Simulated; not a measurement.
# AsCH3N3, r2SCAN: a self-consistent calculation at fixed positions

Program: an electronic-structure code (development build), plane waves with its own PAW datasets. The system is an isolated atom, molecule or cluster in a periodic box.

## Input

Lengths are in Å, energies in eV and positions fractional. Keys for the starting density, mixing and convergence are left out.

```yaml
crystal:
  lattice:
    - [12.598639, 0.0, 0.0]
    - [0.0, 12.484862, 0.0]
    - [0.0, 0.0, 13.248356]
  atoms:
    - { symbol: As, position: [0.512161912, 0.471803487, 0.44522407] }
    - { symbol: C, position: [0.467768828, 0.439465824, 0.582159244] }
    - { symbol: H, position: [0.469549794, 0.521782037, 0.631120376] }
    - { symbol: H, position: [0.387902884, 0.40117286, 0.593084553] }
    - { symbol: H, position: [0.515575193, 0.391437934, 0.606085267] }
    - { symbol: "N", position: [0.410225974, 0.435085829, 0.368879624] }
    - { symbol: "N", position: [0.612097116, 0.407331364, 0.406669236] }
    - { symbol: "N", position: [0.531237401, 0.608562066, 0.442003442] }
kpoints:
  mp_grid: { grid: [1, 1, 1], shift: [0.0, 0.0, 0.0] }
magnetization:
  spin_polarized: false
scf:
  occupations: { method: fermi_dirac }
  lower_state_search: "off"
hamiltonian:
  pseudopotentials: { kind: paw }
  xc: r2scan
total_charge: 1
basis:
  ecutwfc: 500
```

## Result

- Free energy: -6294.5216 eV per cell, -786.8152 eV per atom (its zero depends on the PAW datasets)
- Energy extrapolated to zero smearing: -6294.3341 eV per cell
- Valence electrons: 36
- k-points at the start of the run: 1
- Spin: not polarised

Electrons near each atom are the smooth valence density's integral over a sphere (radii in Å: As 1.40, C 1.06, H 0.66, N 1.02). The spheres may overlap, only waves up to 11 Å⁻¹ are summed, and the values aren't ionic charges.

| Atom | Electrons |
|---|---|
| As 1 | 16.45 |
| C 2 | 4.47 |
| H 3 | 0.70 |
| H 4 | 0.80 |
| H 5 | 1.14 |
| N 6 | 4.47 |
| N 7 | 4.72 |
| N 8 | 4.44 |

Long-wave Fourier components of the smooth valence density, as its integral over the cell times exp(-iG·r), in electrons:

| h k l | d, Å | Re | Im |
|---|---|---|---|
| 0 0 1 | 13.248 | -30.5 | -9.23 |
| 1 0 0 | 12.599 | -32.7 | 1.18 |
| 0 1 0 | 12.485 | -31.9 | -6.40 |
| 1 0 1 | 9.130 | 29.2 | 6.37 |
| 1 0 -1 | 9.130 | 26.7 | -9.47 |
| 0 1 1 | 9.086 | 25.7 | 13.0 |
| 0 1 -1 | 9.086 | 28.5 | -3.22 |
| 1 1 0 | 8.868 | 28.9 | 4.48 |
| 1 -1 0 | 8.868 | 29.4 | -6.00 |
| 1 1 1 | 7.370 | -24.9 | -10.2 |
| 1 1 -1 | 7.370 | -24.8 | 4.45 |
| 1 -1 1 | 7.370 | -26.9 | -1.53 |
| 1 -1 -1 | 7.370 | -23.2 | 11.9 |
| 0 0 2 | 6.624 | 17.3 | 14.7 |

This state isn't known to be the ground state.
